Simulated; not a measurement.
# Ge2Zr2S2, r2SCAN: a self-consistent calculation at fixed positions

Program: an electronic-structure code (development build), plane waves with its own PAW datasets. The cell is strained, with displaced atoms. It was generated, and needn't be a real material.

## Input

Lengths are in Å, energies in eV and positions fractional. Keys for the starting density, mixing and convergence are left out.

```yaml
crystal:
  lattice:
    - [3.630779, 0.064465, -0.046424]
    - [0.064465, 3.45012, 0.02579]
    - [-0.102879, 0.057152, 7.613651]
  atoms:
    - { symbol: Ge, position: [0.026831, 0.938298, 0.974431] }
    - { symbol: Ge, position: [0.511782, 0.430974, 0.989717] }
    - { symbol: Zr, position: [0.969853, 0.451692, 0.269463] }
    - { symbol: Zr, position: [0.472123, 0.992118, 0.739705] }
    - { symbol: S, position: [0.027266, 0.505459, 0.614252] }
    - { symbol: S, position: [0.492725, 0.901204, 0.384042] }
kpoints:
  mp_grid: { grid: [5, 5, 3], shift: [0.5, 0.0, 0.0] }
magnetization:
  spin_polarized: false
scf:
  occupations: { method: fermi_dirac }
  lower_state_search: "off"
hamiltonian:
  pseudopotentials: { kind: paw }
  xc: r2scan
basis:
  ecutwfc: 500
```

## Result

- Free energy: -18813.0804 eV per cell, -3135.5134 eV per atom (its zero depends on the PAW datasets)
- Energy extrapolated to zero smearing: -18813.0720 eV per cell
- Valence electrons: 64
- k-points at the start of the run: 38
- Spin: not polarised

Electrons near each atom are the smooth valence density's integral over a sphere (radii in Å: Ge 1.40, Zr 1.40, S 1.32). The spheres may overlap, only waves up to 11 Å⁻¹ are summed, and the values aren't ionic charges.

| Atom | Electrons |
|---|---|
| Ge 1 | 13.63 |
| Ge 2 | 13.66 |
| Zr 3 | 10.14 |
| Zr 4 | 10.45 |
| S 5 | 5.59 |
| S 6 | 5.59 |

Long-wave Fourier components of the smooth valence density, as its integral over the cell times exp(-iG·r), in electrons:

| h k l | d, Å | Re | Im |
|---|---|---|---|
| 0 0 1 | 7.611 | 16.1 | 2.97 |
| 0 0 2 | 3.805 | 7.38 | 5.71 |
| 1 0 0 | 3.628 | -0.26 | -1.68 |
| 0 1 0 | 3.448 | -0.06 | -0.13 |
| 1 0 -1 | 3.309 | -3.52 | 7.40 |
| 1 0 1 | 3.241 | 2.25 | -8.26 |
| 0 1 1 | 3.159 | -0.57 | 8.05 |
| 0 1 -1 | 3.123 | 2.25 | -11.1 |
| 1 0 -2 | 2.662 | -0.08 | -0.10 |
| 1 0 2 | 2.591 | -0.47 | -1.46 |
| 0 1 2 | 2.575 | -1.89 | 4.17 |
| 1 1 0 | 2.546 | 4.55 | 0.87 |
| 0 0 3 | 2.537 | 20.8 | 5.53 |
| 0 1 -2 | 2.535 | 0.62 | -2.54 |

This state isn't known to be the ground state.
